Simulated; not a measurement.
# Se6Cl2Te2Bi4, PBE: a self-consistent calculation at fixed positions

Program: an electronic-structure code (development build), plane waves with its own PAW datasets. The cell is a known structure type with other elements put in, then strained and with its atoms displaced. It was generated, and needn't be a real material.

## Input

Lengths are in Å, energies in eV and positions fractional. Keys for the starting density, mixing and convergence are left out.

```yaml
crystal:
  lattice:
    - [8.114576, 0.09447, -0.061706]
    - [0.048654, 4.265776, 0.01557]
    - [-2.857521, 0.008638, 11.910114]
  atoms:
    - { symbol: Se, position: [0.996989, 0.251714, 0.154526] }
    - { symbol: Se, position: [0.944574, 0.724878, 0.84195] }
    - { symbol: Se, position: [0.195972, 0.244185, 0.661016] }
    - { symbol: Se, position: [0.788789, 0.773408, 0.328525] }
    - { symbol: Cl, position: [0.579705, 0.240982, 0.906669] }
    - { symbol: Cl, position: [0.423188, 0.766515, 0.108802] }
    - { symbol: Te, position: [0.045412, 0.245951, 0.413725] }
    - { symbol: Te, position: [0.961786, 0.750788, 0.555233] }
    - { symbol: Se, position: [0.698428, 0.298615, 0.596359] }
    - { symbol: Se, position: [0.285797, 0.824555, 0.387654] }
    - { symbol: Bi, position: [0.536417, 0.193355, 0.359699] }
    - { symbol: Bi, position: [0.503953, 0.716174, 0.67685] }
    - { symbol: Bi, position: [0.19957, 0.212087, 0.921911] }
    - { symbol: Bi, position: [0.797345, 0.738731, 0.06112] }
kpoints:
  mp_grid: { grid: [3, 4, 2], shift: [0.5, 0.5, 0.5] }
magnetization:
  spin_polarized: false
scf:
  occupations: { method: fermi_dirac }
  lower_state_search: "off"
hamiltonian:
  pseudopotentials: { kind: paw }
  xc: pbe
basis:
  ecutwfc: 420
```

## Result

- Free energy: -98521.5899 eV per cell, -7037.2564 eV per atom (its zero depends on the PAW datasets)
- Energy extrapolated to zero smearing: -98521.4798 eV per cell
- Valence electrons: 202
- k-points at the start of the run: 12
- Spin: not polarised

Electrons near each atom are the smooth valence density's integral over a sphere (radii in Å: Se 1.40, Cl 1.28, Te 1.40, Bi 1.40). The spheres may overlap, only waves up to 11 Å⁻¹ are summed, and the values aren't ionic charges.

| Atom | Electrons |
|---|---|
| Se 1 | 14.95 |
| Se 2 | 14.80 |
| Se 3 | 14.85 |
| Se 4 | 14.96 |
| Cl 5 | 6.14 |
| Cl 6 | 6.12 |
| Te 7 | 14.00 |
| Te 8 | 14.00 |
| Se 9 | 14.91 |
| Se 10 | 14.94 |
| Bi 11 | 12.66 |
| Bi 12 | 12.59 |
| Bi 13 | 12.50 |
| Bi 14 | 12.60 |

Long-wave Fourier components of the smooth valence density, as its integral over the cell times exp(-iG·r), in electrons:

| h k l | d, Å | Re | Im |
|---|---|---|---|
| 0 0 1 | 11.888 | -29.3 | -1.65 |
| 1 0 0 | 7.875 | 28.1 | 8.27 |
| 1 0 -1 | 7.441 | -3.51 | 5.43 |
| 0 0 2 | 5.944 | 8.32 | 6.36 |
| 1 0 1 | 5.939 | 13.6 | -1.07 |
| 1 0 -2 | 5.412 | -3.08 | 0.39 |
| 1 0 2 | 4.275 | 20.5 | 1.73 |
| 0 1 0 | 4.265 | 6.48 | -0.42 |
| 2 0 -1 | 4.039 | -13.7 | 10.9 |
| 0 1 1 | 4.024 | 0.15 | -9.34 |
| 0 1 -1 | 4.005 | -6.27 | 14.9 |
| 0 0 3 | 3.963 | 25.2 | -3.87 |
| 1 0 -3 | 3.941 | -25.0 | -6.83 |
| 2 0 0 | 3.937 | 7.50 | -1.70 |

This state isn't known to be the ground state.
